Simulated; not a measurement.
# O6Se2Ag6N2, r2SCAN: a self-consistent calculation at fixed positions

Program: an electronic-structure code (development build), plane waves with its own PAW datasets. The cell is a known structure type with other elements put in, at an estimated volume, with no exact symmetry. It was generated, and needn't be a real material.

## Input

Lengths are in Å, energies in eV and positions fractional. Keys for the starting density, mixing and convergence are left out.

```yaml
crystal:
  lattice:
    - [4.3156763, 2.44907479, 3.90586235]
    - [-4.30847811, 2.52131803, 3.8512731]
    - [0.06616363, -4.92181007, 3.84726042]
  atoms:
    - { symbol: O, position: [0.206208, 0.143657, 0.834947] }
    - { symbol: O, position: [0.833939, 0.199971, 0.109884] }
    - { symbol: O, position: [0.15365, 0.872272, 0.158918] }
    - { symbol: O, position: [0.359302, 0.629848, 0.651876] }
    - { symbol: O, position: [0.617554, 0.685879, 0.299574] }
    - { symbol: O, position: [0.68758, 0.318127, 0.612995] }
    - { symbol: Se, position: [0.01107, 0.003376, 0.019112] }
    - { symbol: Se, position: [0.496877, 0.479222, 0.519977] }
    - { symbol: Ag, position: [0.96979, 0.850962, 0.515792] }
    - { symbol: Ag, position: [0.521361, 0.990081, 0.820355] }
    - { symbol: Ag, position: [0.854183, 0.507676, 0.987847] }
    - { symbol: Ag, position: [0.99355, 0.338398, 0.48688] }
    - { symbol: Ag, position: [0.349058, 0.495144, 0.021778] }
    - { symbol: Ag, position: [0.504479, 0.008375, 0.312178] }
    - { symbol: "N", position: [0.851835, 0.825102, 0.862417] }
    - { symbol: "N", position: [0.371946, 0.358069, 0.380054] }
kpoints:
  mp_grid: { grid: [3, 3, 3], shift: [0.5, 0.5, 0.5] }
magnetization:
  spin_polarized: false
scf:
  occupations: { method: fermi_dirac }
  lower_state_search: "off"
hamiltonian:
  pseudopotentials: { kind: paw }
  xc: r2scan
basis:
  ecutwfc: 500
```

## Result

- Free energy: -60741.4511 eV per cell, -3796.3407 eV per atom (its zero depends on the PAW datasets)
- Energy extrapolated to zero smearing: -60741.4480 eV per cell
- Valence electrons: 192
- k-points at the start of the run: 14
- Spin: not polarised

Electrons near each atom are the smooth valence density's integral over a sphere (radii in Å: O 0.95, Se 1.40, Ag 1.40, N 1.02). The spheres may overlap, only waves up to 11 Å⁻¹ are summed, and the values aren't ionic charges.

| Atom | Electrons |
|---|---|
| O 1 | 5.61 |
| O 2 | 5.75 |
| O 3 | 6.03 |
| O 4 | 6.05 |
| O 5 | 5.56 |
| O 6 | 5.83 |
| Se 7 | 17.61 |
| Se 8 | 18.82 |
| Ag 9 | 17.87 |
| Ag 10 | 17.95 |
| Ag 11 | 18.10 |
| Ag 12 | 17.97 |
| Ag 13 | 17.82 |
| Ag 14 | 17.95 |
| N 15 | 4.76 |
| N 16 | 5.42 |

Long-wave Fourier components of the smooth valence density, as its integral over the cell times exp(-iG·r), in electrons:

| h k l | d, Å | Re | Im |
|---|---|---|---|
| 0 1 0 | 6.284 | 1.12 | -3.47 |
| 1 0 0 | 6.281 | -2.65 | 4.92 |
| 0 0 1 | 6.219 | 1.32 | -1.26 |
| 1 0 1 | 4.606 | 5.50 | -2.66 |
| 1 1 0 | 4.586 | 5.52 | 1.74 |
| 0 1 1 | 4.532 | 5.79 | 2.85 |
| 0 1 -1 | 4.316 | 7.40 | 5.14 |
| 1 -1 0 | 4.311 | 7.19 | 1.79 |
| 1 0 -1 | 4.254 | 9.14 | -3.32 |
| 1 1 1 | 3.868 | -5.67 | -7.11 |
| 1 -1 1 | 3.579 | 0.01 | -1.69 |
| 1 1 -1 | 3.537 | -0.48 | -2.76 |
| 1 -1 -1 | 3.509 | -4.03 | -2.61 |
| 0 2 0 | 3.142 | 49.5 | 25.6 |

This state isn't known to be the ground state.
